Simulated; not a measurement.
# LaS, r2SCAN: a self-consistent calculation at fixed positions

Program: an electronic-structure code (development build), plane waves with its own PAW datasets. The cell is a known structure type with other elements put in, then strained and with its atoms displaced. It was generated, and needn't be a real material.

## Input

Lengths are in Å, energies in eV and positions fractional. Keys for the starting density, mixing and convergence are left out.

```yaml
crystal:
  lattice:
    - [3.807276, 0.083122, -0.041164]
    - [0.083122, 3.795962, -0.064927]
    - [-0.042371, -0.06683, 3.937828]
  atoms:
    - { symbol: La, position: [0.4772, 0.53648, 0.462754] }
    - { symbol: S, position: [0.980318, 0.958296, 0.044405] }
kpoints:
  mp_grid: { grid: [5, 5, 5], shift: [0.5, 0.5, 0.0] }
magnetization:
  spin_polarized: false
scf:
  occupations: { method: gaussian, width: 0.0699 }
  lower_state_search: "off"
hamiltonian:
  pseudopotentials: { kind: paw }
  xc: r2scan
basis:
  ecutwfc: 500
```

## Result

- Free energy: -7174.2137 eV per cell, -3587.1069 eV per atom (its zero depends on the PAW datasets)
- Energy extrapolated to zero smearing: -7174.2093 eV per cell
- Valence electrons: 17
- k-points at the start of the run: 63
- Spin: not polarised

Electrons near each atom are the smooth valence density's integral over a sphere (radii in Å: La 1.40, S 1.32). The spheres may overlap, only waves up to 11 Å⁻¹ are summed, and the values aren't ionic charges.

| Atom | Electrons |
|---|---|
| La 1 | 8.16 |
| S 2 | 5.28 |

Long-wave Fourier components of the smooth valence density, as its integral over the cell times exp(-iG·r), in electrons:

| h k l | d, Å | Re | Im |
|---|---|---|---|
| 0 0 1 | 3.936 | -1.96 | -2.47 |
| 1 0 0 | 3.804 | -1.81 | -0.33 |
| 0 1 0 | 3.792 | -1.77 | 2.27 |
| 0 1 -1 | 2.777 | 5.02 | -0.34 |
| 1 0 -1 | 2.764 | 5.52 | 0.58 |
| 1 1 0 | 2.745 | 5.37 | 0.55 |
| 1 0 1 | 2.708 | 5.21 | 0.87 |
| 0 1 1 | 2.686 | 5.34 | -0.01 |
| 1 -1 0 | 2.629 | 4.78 | 0.81 |
| 1 1 -1 | 2.294 | -1.06 | 1.45 |
| 1 1 1 | 2.212 | -0.82 | -0.18 |
| 1 -1 1 | 2.195 | -0.61 | -1.50 |
| 1 -1 -1 | 2.177 | -0.80 | -0.11 |
| 0 0 2 | 1.968 | 1.80 | 0.26 |

This state isn't known to be the ground state.
